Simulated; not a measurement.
# Mn2Sb2S4Br2, LDA: a self-consistent calculation at fixed positions

Program: an electronic-structure code (development build), plane waves with its own PAW datasets. The cell is disordered. It was generated, and needn't be a real material.

## Input

Lengths are in Å, energies in eV and positions fractional. Keys for the starting density, mixing and convergence are left out.

```yaml
crystal:
  lattice:
    - [5.936747, 0.279302, 0.05569]
    - [-0.049956, 5.78389, -1.330506]
    - [-0.186168, 0.472328, 6.775194]
  atoms:
    - { symbol: Mn, position: [0.550863, 0.077662, 0.61881] }
    - { symbol: Sb, position: [0.934414, 0.424568, 0.675563] }
    - { symbol: Sb, position: [0.784941, 0.643228, 0.305912] }
    - { symbol: S, position: [0.633699, 0.017664, 0.026206] }
    - { symbol: S, position: [0.025042, 0.790412, 0.985455] }
    - { symbol: Br, position: [0.071603, 0.934803, 0.590123] }
    - { symbol: Br, position: [0.364559, 0.537803, 0.502271] }
    - { symbol: S, position: [0.341291, 0.865736, 0.258206] }
    - { symbol: S, position: [0.196881, 0.183091, 0.948026] }
    - { symbol: Mn, position: [0.498466, 0.540955, 0.924268] }
kpoints:
  mp_grid: { grid: [3, 3, 3], shift: [0.0, 0.0, 0.5] }
magnetization:
  spin_polarized: false
scf:
  occupations: { method: fermi_dirac }
  lower_state_search: "off"
hamiltonian:
  pseudopotentials: { kind: paw }
  xc: lda
basis:
  ecutwfc: 420
```

## Result

- Free energy: -29209.7396 eV per cell, -2920.9740 eV per atom (its zero depends on the PAW datasets)
- Energy extrapolated to zero smearing: -29209.4161 eV per cell
- Valence electrons: 98
- k-points at the start of the run: 14
- Spin: not polarised

Electrons near each atom are the smooth valence density's integral over a sphere (radii in Å: Mn 1.40, Sb 1.40, S 1.32, Br 1.40). The spheres may overlap, only waves up to 11 Å⁻¹ are summed, and the values aren't ionic charges.

| Atom | Electrons |
|---|---|
| Mn 1 | 13.80 |
| Sb 2 | 12.90 |
| Sb 3 | 12.88 |
| S 4 | 4.93 |
| S 5 | 5.04 |
| Br 6 | 6.05 |
| Br 7 | 6.02 |
| S 8 | 5.04 |
| S 9 | 5.00 |
| Mn 10 | 13.83 |

Long-wave Fourier components of the smooth valence density, as its integral over the cell times exp(-iG·r), in electrons:

| h k l | d, Å | Re | Im |
|---|---|---|---|
| 0 0 1 | 6.711 | -4.43 | 14.4 |
| 1 0 0 | 5.940 | -9.92 | 9.24 |
| 0 1 0 | 5.860 | -9.48 | 7.93 |
| 0 1 -1 | 4.798 | -23.1 | 4.50 |
| 1 0 -1 | 4.469 | -8.89 | -3.69 |
| 1 0 1 | 4.427 | -2.47 | -5.87 |
| 1 1 0 | 4.243 | -8.04 | -4.87 |
| 0 1 1 | 4.109 | 12.8 | 2.59 |
| 1 -1 0 | 4.103 | -1.85 | -8.23 |
| 1 1 -1 | 3.796 | 16.3 | -5.32 |
| 1 -1 1 | 3.672 | 11.6 | -7.30 |
| 1 1 1 | 3.408 | 8.88 | 1.30 |
| 0 0 2 | 3.356 | 4.20 | -4.93 |
| 1 -1 -1 | 3.352 | 23.2 | 15.4 |

This state isn't known to be the ground state.
